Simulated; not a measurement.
# Sb8, r2SCAN with spin-orbit coupling: a self-consistent calculation at fixed positions

Program: an electronic-structure code (development build), plane waves with its own PAW datasets. The cell is strained, with displaced atoms. It was generated, and needn't be a real material.

## Input

Lengths are in Å, energies in eV and positions fractional. Keys for the starting density, mixing and convergence are left out.

```yaml
crystal:
  lattice:
    - [4.296109, 2.525187, -3.817941]
    - [-4.330461, 7.559012, -0.05044]
    - [2.172864, 1.238894, 3.830723]
  atoms:
    - { symbol: Sb, position: [0.263218, 0.24332, 0.945951] }
    - { symbol: Sb, position: [0.278111, 0.749318, 0.967861] }
    - { symbol: Sb, position: [0.772868, 0.995094, 0.456671] }
    - { symbol: Sb, position: [0.76204, 0.506354, 0.465542] }
    - { symbol: Sb, position: [0.227345, 0.003948, 0.543325] }
    - { symbol: Sb, position: [0.239077, 0.495029, 0.527557] }
    - { symbol: Sb, position: [0.73829, 0.254081, 0.026] }
    - { symbol: Sb, position: [0.743162, 0.759845, 0.019429] }
kpoints:
  mp_grid: { grid: [3, 2, 4], shift: [0.0, 0.5, 0.0] }
magnetization:
  noncollinear: true
  spin_orbit: true
scf:
  occupations: { method: fermi_dirac }
hamiltonian:
  pseudopotentials: { kind: paw_fr }
  xc: r2scan
basis:
  ecutwfc: 500
```

## Result

- Free energy: -51906.5607 eV per cell, -6488.3201 eV per atom (its zero depends on the PAW datasets)
- Energy extrapolated to zero smearing: -51906.5352 eV per cell
- Valence electrons: 120
- k-points at the start of the run: 12
- Spin: spinor wavefunctions, with every site's spin moment under 0.01 μB

Electrons near each atom are the smooth valence density's integral over a sphere (radii in Å: Sb 1.40). The spheres may overlap, only waves up to 11 Å⁻¹ are summed, and the values aren't ionic charges.

| Atom | Electrons |
|---|---|
| Sb 1 | 13.06 |
| Sb 2 | 13.01 |
| Sb 3 | 13.05 |
| Sb 4 | 13.00 |
| Sb 5 | 13.08 |
| Sb 6 | 13.01 |
| Sb 7 | 13.00 |
| Sb 8 | 13.04 |

Long-wave Fourier components of the smooth valence density, as its integral over the cell times exp(-iG·r), in electrons:

| h k l | d, Å | Re | Im |
|---|---|---|---|
| 0 1 0 | 8.711 | 1.03 | 0.19 |
| 1 0 0 | 6.260 | 0.70 | 0.19 |
| 1 1 0 | 5.112 | 0.00 | -0.74 |
| 1 -1 0 | 5.055 | 3.29 | 0.71 |
| 0 0 1 | 4.562 | 0.15 | 2.36 |
| 0 2 0 | 4.356 | 0.05 | 0.86 |
| 0 1 -1 | 4.050 | -0.16 | -0.27 |
| 0 1 1 | 4.033 | 2.43 | 0.86 |
| 1 0 -1 | 3.826 | -26.3 | 1.37 |
| 1 2 0 | 3.595 | 5.76 | -0.13 |
| 1 0 1 | 3.561 | 9.52 | 0.30 |
| 1 -2 0 | 3.555 | 10.4 | -0.12 |
| 1 1 -1 | 3.518 | -1.74 | 0.92 |
| 1 -1 -1 | 3.488 | -4.16 | -1.14 |

This state isn't known to be the ground state.
